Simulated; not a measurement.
# Cs, r2SCAN: a self-consistent calculation at fixed positions

Program: an electronic-structure code (development build), plane waves with its own PAW datasets. The cell matches entry 9011010 of the Crystallography Open Database, at 1.036 times its volume per atom.

## Input

Lengths are in Å, energies in eV and positions fractional. Keys for the starting density, mixing and convergence are left out.

```yaml
crystal:
  lattice:
    - [-3.058201, 3.058201, 3.058201]
    - [3.058201, -3.058201, 3.058201]
    - [3.058201, 3.058201, -3.058201]
  atoms:
    - { symbol: Cs, position: [0.0, 0.0, 0.0] }
kpoints:
  mp_grid: { grid: [4, 4, 4], shift: [0.5, 0.5, 0.5] }
magnetization:
  spin_polarized: false
scf:
  occupations: { method: fermi_dirac }
  lower_state_search: "off"
hamiltonian:
  pseudopotentials: { kind: paw }
  xc: r2scan
basis:
  ecutwfc: 500
```

## Result

- Free energy: -5685.9486 eV per cell, -5685.9486 eV per atom (its zero depends on the PAW datasets)
- Energy extrapolated to zero smearing: -5685.9268 eV per cell
- Valence electrons: 9
- k-points at the start of the run: 6
- Spin: not polarised

Electrons near each atom are the smooth valence density's integral over a sphere (radii in Å: Cs 1.40). The spheres may overlap, only waves up to 11 Å⁻¹ are summed, and the values aren't ionic charges.

| Atom | Electrons |
|---|---|
| Cs 1 | 6.66 |

Long-wave Fourier components of the smooth valence density, as its integral over the cell times exp(-iG·r), in electrons:

| h k l | d, Å | Re | Im |
|---|---|---|---|
| 0 0 1 | 4.325 | 4.99 | 0.00 |
| 0 1 0 | 4.325 | 4.99 | 0.00 |
| 0 1 -1 | 4.325 | 4.99 | 0.00 |
| 1 0 0 | 4.325 | 4.99 | 0.00 |
| 1 0 -1 | 4.325 | 4.99 | 0.00 |
| 1 -1 0 | 4.325 | 4.99 | 0.00 |
| 1 1 -1 | 3.058 | 3.14 | 0.00 |
| 1 -1 1 | 3.058 | 3.14 | 0.00 |
| 1 -1 -1 | 3.058 | 3.14 | 0.00 |
| 0 1 1 | 2.497 | 1.88 | 0.00 |
| 0 1 -2 | 2.497 | 1.88 | 0.00 |
| 0 2 -1 | 2.497 | 1.88 | 0.00 |
| 1 0 1 | 2.497 | 1.88 | 0.00 |
| 1 0 -2 | 2.497 | 1.88 | 0.00 |

This state isn't known to be the ground state.
